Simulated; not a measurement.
# SnMnF6, PBE: a self-consistent calculation at fixed positions

Program: an electronic-structure code (development build), plane waves with its own PAW datasets. The cell is disordered. It was generated, and needn't be a real material.

## Input

Lengths are in Å, energies in eV and positions fractional. Keys for the starting density, mixing and convergence are left out.

```yaml
crystal:
  lattice:
    - [5.578361, -0.240181, -0.659076]
    - [0.093357, 4.337045, -1.005309]
    - [-1.001713, 2.920016, 4.73862]
  atoms:
    - { symbol: Sn, position: [0.848351, 0.854723, 0.838025] }
    - { symbol: Mn, position: [0.185198, 0.894478, 0.429486] }
    - { symbol: F, position: [0.404692, 0.850474, 0.941279] }
    - { symbol: F, position: [0.894011, 0.389863, 0.445042] }
    - { symbol: F, position: [0.584009, 0.442042, 0.616268] }
    - { symbol: F, position: [0.363145, 0.327101, 0.908259] }
    - { symbol: F, position: [0.748317, 0.266775, 0.104646] }
    - { symbol: F, position: [0.278404, 0.487332, 0.185996] }
kpoints:
  mp_grid: { grid: [4, 4, 4], shift: [0.5, 0.0, 0.5] }
magnetization:
  spin_polarized: false
scf:
  occupations: { method: fermi_dirac, width: 0.0957 }
hamiltonian:
  pseudopotentials: { kind: paw }
  xc: pbe
basis:
  ecutwfc: 420
```

## Result

- Free energy: -14758.2688 eV per cell, -1844.7836 eV per atom (its zero depends on the PAW datasets)
- Energy extrapolated to zero smearing: -14757.9725 eV per cell
- Valence electrons: 71
- k-points at the start of the run: 32
- Spin: not polarised

Electrons near each atom are the smooth valence density's integral over a sphere (radii in Å: Sn 1.40, Mn 1.40, F 0.96). The spheres may overlap, only waves up to 11 Å⁻¹ are summed, and the values aren't ionic charges.

| Atom | Electrons |
|---|---|
| Sn 1 | 11.68 |
| Mn 2 | 13.36 |
| F 3 | 6.49 |
| F 4 | 6.50 |
| F 5 | 6.53 |
| F 6 | 6.42 |
| F 7 | 6.50 |
| F 8 | 6.49 |

Long-wave Fourier components of the smooth valence density, as its integral over the cell times exp(-iG·r), in electrons:

| h k l | d, Å | Re | Im |
|---|---|---|---|
| 1 0 0 | 5.339 | 0.16 | -3.82 |
| 0 0 1 | 5.106 | 2.46 | 1.91 |
| 1 0 -1 | 4.452 | 0.07 | 9.02 |
| 0 1 0 | 4.209 | -1.26 | 1.88 |
| 0 1 1 | 3.940 | -4.61 | 2.57 |
| 1 1 0 | 3.493 | 15.7 | 1.41 |
| 1 -1 -1 | 3.408 | 2.45 | -0.99 |
| 1 0 1 | 3.221 | -18.5 | -2.18 |
| 1 -1 0 | 3.146 | -0.32 | -8.66 |
| 1 1 1 | 2.976 | -15.5 | 8.16 |
| 0 1 -1 | 2.827 | 6.33 | -5.64 |
| 1 1 -1 | 2.798 | -3.65 | 20.8 |
| 2 0 -1 | 2.745 | 4.13 | 8.17 |
| 2 0 0 | 2.670 | -13.9 | 11.6 |

This state isn't known to be the ground state.
